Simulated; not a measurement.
# Ti4Si4, a composed functional: a self-consistent calculation at fixed positions

Program: an electronic-structure code (development build), plane waves with its own PAW datasets. The cell is strained, with displaced atoms. It was generated, and needn't be a real material.

## Input

Lengths are in Å, energies in eV and positions fractional. Keys for the starting density, mixing and convergence are left out.

```yaml
crystal:
  lattice:
    - [3.701252, 0.044842, -0.004427]
    - [0.080462, 6.676823, -0.164822]
    - [-0.006085, -0.126257, 4.949117]
  atoms:
    - { symbol: Ti, position: [0.000978, 0.507529, 0.000177] }
    - { symbol: Ti, position: [0.492742, 0.497137, 0.482314] }
    - { symbol: Si, position: [0.046728, 0.763669, 0.634463] }
    - { symbol: Si, position: [0.008986, 0.233893, 0.614035] }
    - { symbol: Si, position: [0.498047, 0.285806, 0.099736] }
    - { symbol: Si, position: [0.513963, 0.704717, 0.093546] }
    - { symbol: Ti, position: [0.519552, 0.008692, 0.510122] }
    - { symbol: Ti, position: [0.999503, 0.998978, 0.017825] }
kpoints:
  mp_grid: { grid: [5, 3, 4], shift: [0.0, 0.5, 0.5] }
magnetization:
  spin_polarized: false
scf:
  occupations: { method: methfessel_paxton, width: 0.1657 }
  lower_state_search: "off"
hamiltonian:
  pseudopotentials: { kind: paw }
  xc: { exchange: r2scan, correlation: pbesol }
basis:
  ecutwfc: 500
```

## Result

- Free energy: -12597.2071 eV per cell, -1574.6509 eV per atom (its zero depends on the PAW datasets)
- Energy extrapolated to zero smearing: -12597.2063 eV per cell
- Valence electrons: 64
- k-points at the start of the run: 30
- Spin: not polarised

Electrons near each atom are the smooth valence density's integral over a sphere (radii in Å: Ti 1.40, Si 1.40). The spheres may overlap, only waves up to 11 Å⁻¹ are summed, and the values aren't ionic charges.

| Atom | Electrons |
|---|---|
| Ti 1 | 11.47 |
| Ti 2 | 11.18 |
| Si 3 | 3.65 |
| Si 4 | 3.67 |
| Si 5 | 3.71 |
| Si 6 | 3.80 |
| Ti 7 | 11.09 |
| Ti 8 | 10.97 |

Long-wave Fourier components of the smooth valence density, as its integral over the cell times exp(-iG·r), in electrons:

| h k l | d, Å | Re | Im |
|---|---|---|---|
| 0 1 0 | 6.669 | -1.03 | -0.23 |
| 0 0 1 | 4.944 | 0.59 | -0.88 |
| 0 1 -1 | 4.071 | -1.01 | -0.14 |
| 0 1 1 | 3.880 | -1.45 | 2.79 |
| 1 0 0 | 3.700 | 0.01 | 0.11 |
| 0 2 0 | 3.334 | 26.2 | -1.46 |
| 1 1 0 | 3.269 | 1.29 | 2.29 |
| 1 -1 0 | 3.203 | 0.72 | 0.37 |
| 1 0 -1 | 2.965 | 25.3 | -2.62 |
| 1 0 1 | 2.961 | 25.8 | 2.20 |
| 0 2 -1 | 2.831 | 0.03 | 1.36 |
| 1 1 -1 | 2.760 | -0.15 | 0.73 |
| 1 -1 1 | 2.717 | 0.35 | -3.28 |
| 0 2 1 | 2.703 | 0.11 | -1.47 |

This state isn't known to be the ground state.
